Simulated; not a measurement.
# TiO3Nd, PBE: a self-consistent calculation at fixed positions

Program: an electronic-structure code (development build), plane waves with its own PAW datasets. The cell is a known structure type with other elements put in, then strained and with its atoms displaced. It was generated, and needn't be a real material.

## Input

Lengths are in Å, energies in eV and positions fractional. Keys for the starting density, mixing and convergence are left out.

```yaml
crystal:
  lattice:
    - [3.787339, 0.069887, 0.154106]
    - [0.069887, 3.722823, -0.005846]
    - [0.154106, -0.005846, 3.813933]
  atoms:
    - { symbol: Ti, position: [0.495757, 0.500629, 0.491581] }
    - { symbol: O, position: [0.500958, 0.466387, 0.005638] }
    - { symbol: O, position: [0.997567, 0.517672, 0.525362] }
    - { symbol: O, position: [0.515989, 0.01273, 0.461124] }
    - { symbol: Nd, position: [0.989617, 0.97675, 0.008856] }
kpoints:
  mp_grid: { grid: [5, 5, 5], shift: [0.5, 0.0, 0.0] }
magnetization:
  spin_polarized: false
scf:
  occupations: { method: fermi_dirac }
  lower_state_search: "off"
hamiltonian:
  pseudopotentials: { kind: paw }
  xc: pbe
basis:
  ecutwfc: 420
```

## Result

- Free energy: -11538.7818 eV per cell, -2307.7564 eV per atom (its zero depends on the PAW datasets)
- Energy extrapolated to zero smearing: -11538.5204 eV per cell
- Valence electrons: 44
- k-points at the start of the run: 63
- Spin: not polarised

Electrons near each atom are the smooth valence density's integral over a sphere (radii in Å: Ti 1.40, O 0.95, Nd 1.40). The spheres may overlap, only waves up to 11 Å⁻¹ are summed, and the values aren't ionic charges.

| Atom | Electrons |
|---|---|
| Ti 1 | 12.93 |
| O 2 | 5.81 |
| O 3 | 5.82 |
| O 4 | 5.85 |
| Nd 5 | 11.61 |

Long-wave Fourier components of the smooth valence density, as the integral over the cell of the density times exp(-iG·r), in electrons:

| h k l | d, Å | Re | Im |
|---|---|---|---|
| 0 0 1 | 3.804 | -4.92 | -1.54 |
| 1 0 0 | 3.776 | -5.13 | 0.94 |
| 0 1 0 | 3.721 | -5.12 | 0.36 |
| 1 0 1 | 2.796 | 8.61 | 2.03 |
| 1 1 0 | 2.701 | 8.10 | 3.39 |
| 0 1 -1 | 2.667 | 8.29 | 1.27 |
| 0 1 1 | 2.653 | 7.96 | -1.68 |
| 1 -1 0 | 2.602 | 7.71 | -1.56 |
| 1 0 -1 | 2.578 | 7.48 | -1.72 |
| 1 1 1 | 2.261 | 9.15 | 0.16 |
| 1 -1 1 | 2.210 | 8.80 | -1.23 |
| 1 1 -1 | 2.148 | 8.08 | 0.78 |
| 1 -1 -1 | 2.091 | 7.92 | -0.49 |
| 0 0 2 | 1.902 | 15.3 | 0.41 |

This state isn't known to be the ground state. Spin polarisation was switched off, and a magnetic state may lie much lower.
